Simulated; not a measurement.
# Na4Mn4F15Be, a composed functional +U: a self-consistent calculation at fixed positions

Program: an electronic-structure code (development build), plane waves with its own PAW datasets. The cell is a crystal's, with a point defect. It was generated, and needn't be a real material.

## Input

Lengths are in Å, energies in eV and positions fractional. Keys for the starting density, mixing and convergence are left out.

```yaml
crystal:
  lattice:
    - [5.677958, 4.73792, 0.004502]
    - [-5.698765, 4.762318, -0.019373]
    - [-1.75673, -0.004514, 5.554094]
  atoms:
    - { symbol: Na, position: [0.496423, 0.012972, 0.990571], spin: 0.0 }
    - { symbol: Na, position: [0.987729, 0.501617, 0.995562], spin: 0.0 }
    - { symbol: Na, position: [0.752945, 0.260163, 0.493064], spin: 0.0 }
    - { symbol: Na, position: [0.260664, 0.756562, 0.494411], spin: 0.0 }
    - { symbol: Mn, position: [0.255908, 0.261739, 0.489405], spin: 4.5 }
    - { symbol: Mn, position: [0.746059, 0.736842, 0.494491], spin: 4.5 }
    - { symbol: Mn, position: [0.999968, 0.010732, 0.99718], spin: 4.5 }
    - { symbol: Mn, position: [0.493164, 0.498775, 0.990072], spin: 4.5 }
    - { symbol: F, position: [0.315303, 0.445345, 0.66551], spin: 0.0 }
    - { symbol: F, position: [0.81392, 0.953939, 0.655623], spin: 0.0 }
    - { symbol: F, position: [0.200642, 0.080575, 0.839344], spin: 0.0 }
    - { symbol: F, position: [0.700018, 0.582625, 0.827136], spin: 0.0 }
    - { symbol: F, position: [0.180249, 0.05455, 0.342133], spin: 0.0 }
    - { symbol: F, position: [0.676723, 0.558036, 0.335733], spin: 0.0 }
    - { symbol: F, position: [0.302306, 0.435911, 0.165261], spin: 0.0 }
    - { symbol: F, position: [0.805595, 0.934704, 0.172734], spin: 0.0 }
    - { symbol: F, position: [0.470715, 0.171616, 0.614555], spin: 0.0 }
    - { symbol: F, position: [0.98006, 0.679431, 0.618067], spin: 0.0 }
    - { symbol: Be, position: [0.917332, 0.229628, 0.880852], spin: 0.0 }
    - { symbol: F, position: [0.421992, 0.733855, 0.889385], spin: 0.0 }
    - { symbol: F, position: [0.033677, 0.315299, 0.398279], spin: 0.0 }
    - { symbol: F, position: [0.528649, 0.827079, 0.38737], spin: 0.0 }
    - { symbol: F, position: [0.572719, 0.269361, 0.101259], spin: 0.0 }
    - { symbol: F, position: [0.07337, 0.763175, 0.11384], spin: 0.0 }
kpoints:
  mp_grid: { grid: [3, 3, 3], shift: [0.5, 0.5, 0.0] }
magnetization:
  spin_polarized: true
scf:
  occupations: { method: fermi_dirac }
hamiltonian:
  pseudopotentials: { kind: paw }
  xc: { exchange: r2scan, correlation: pbe }
  hubbard:
    projectors: all-electron-ortho-atomic
    sites: [{ species: Mn, l: d, u_eff: 2.36 }]
basis:
  ecutwfc: 500
```

## Result

- Free energy: -33821.2586 eV per cell, -1409.2191 eV per atom (its zero depends on the PAW datasets)
- Energy extrapolated to zero smearing: -33821.2403 eV per cell
- Valence electrons: 203
- k-points at the start of the run: 14
- Spin: collinear

Electrons near each atom are the smooth valence density's integral over a sphere (radii in Å: Na 1.40, Mn 1.40, F 0.96, Be 1.31). The spheres may overlap, only waves up to 11 Å⁻¹ are summed, and the values aren't ionic charges. The spin moments are the program's own, from other spheres that don't overlap.

| Atom | Electrons | Spin moment, μB |
|---|---|---|
| Na 1 | 8.49 | 0.00 |
| Na 2 | 8.50 | 0.01 |
| Na 3 | 8.44 | 0.01 |
| Na 4 | 8.41 | 0.00 |
| Mn 5 | 15.98 | 3.10 |
| Mn 6 | 15.72 | 3.15 |
| Mn 7 | 15.03 | 3.43 |
| Mn 8 | 15.11 | 3.36 |
| F 9 | 6.82 | 0.05 |
| F 10 | 6.76 | 0.03 |
| F 11 | 6.80 | 0.06 |
| F 12 | 6.80 | 0.04 |
| F 13 | 6.79 | 0.02 |
| F 14 | 6.85 | 0.05 |
| F 15 | 6.80 | 0.04 |
| F 16 | 6.79 | 0.06 |
| F 17 | 6.83 | 0.02 |
| F 18 | 6.80 | 0.02 |
| Be 19 | 2.30 | 0.10 |
| F 20 | 6.78 | 0.00 |
| F 21 | 6.86 | 0.03 |
| F 22 | 6.82 | 0.01 |
| F 23 | 6.80 | 0.01 |
| F 24 | 6.79 | 0.05 |

Long-wave Fourier components of the smooth valence density, as its integral over the cell times exp(-iG·r), in electrons:

| h k l | d, Å | Re | Im |
|---|---|---|---|
| 0 1 0 | 7.167 | -1.92 | 3.62 |
| 1 0 0 | 7.131 | -5.78 | -3.32 |
| 0 0 1 | 5.558 | -4.62 | -2.84 |
| 1 -1 0 | 5.427 | 41.5 | -4.03 |
| 1 0 -1 | 4.880 | -4.13 | 1.55 |
| 0 1 1 | 4.878 | -2.18 | 1.44 |
| 1 1 0 | 4.750 | -4.93 | 3.37 |
| 1 -1 -1 | 4.639 | -4.48 | -4.54 |
| 0 1 -1 | 4.027 | 3.40 | 3.54 |
| 1 0 1 | 4.013 | -1.46 | -5.89 |
| 1 1 -1 | 3.616 | 34.0 | 7.15 |
| 1 1 1 | 3.606 | 29.9 | 2.55 |
| 0 2 0 | 3.583 | 0.33 | -3.04 |
| 2 0 0 | 3.565 | -0.92 | -1.12 |

This state isn't known to be the ground state.
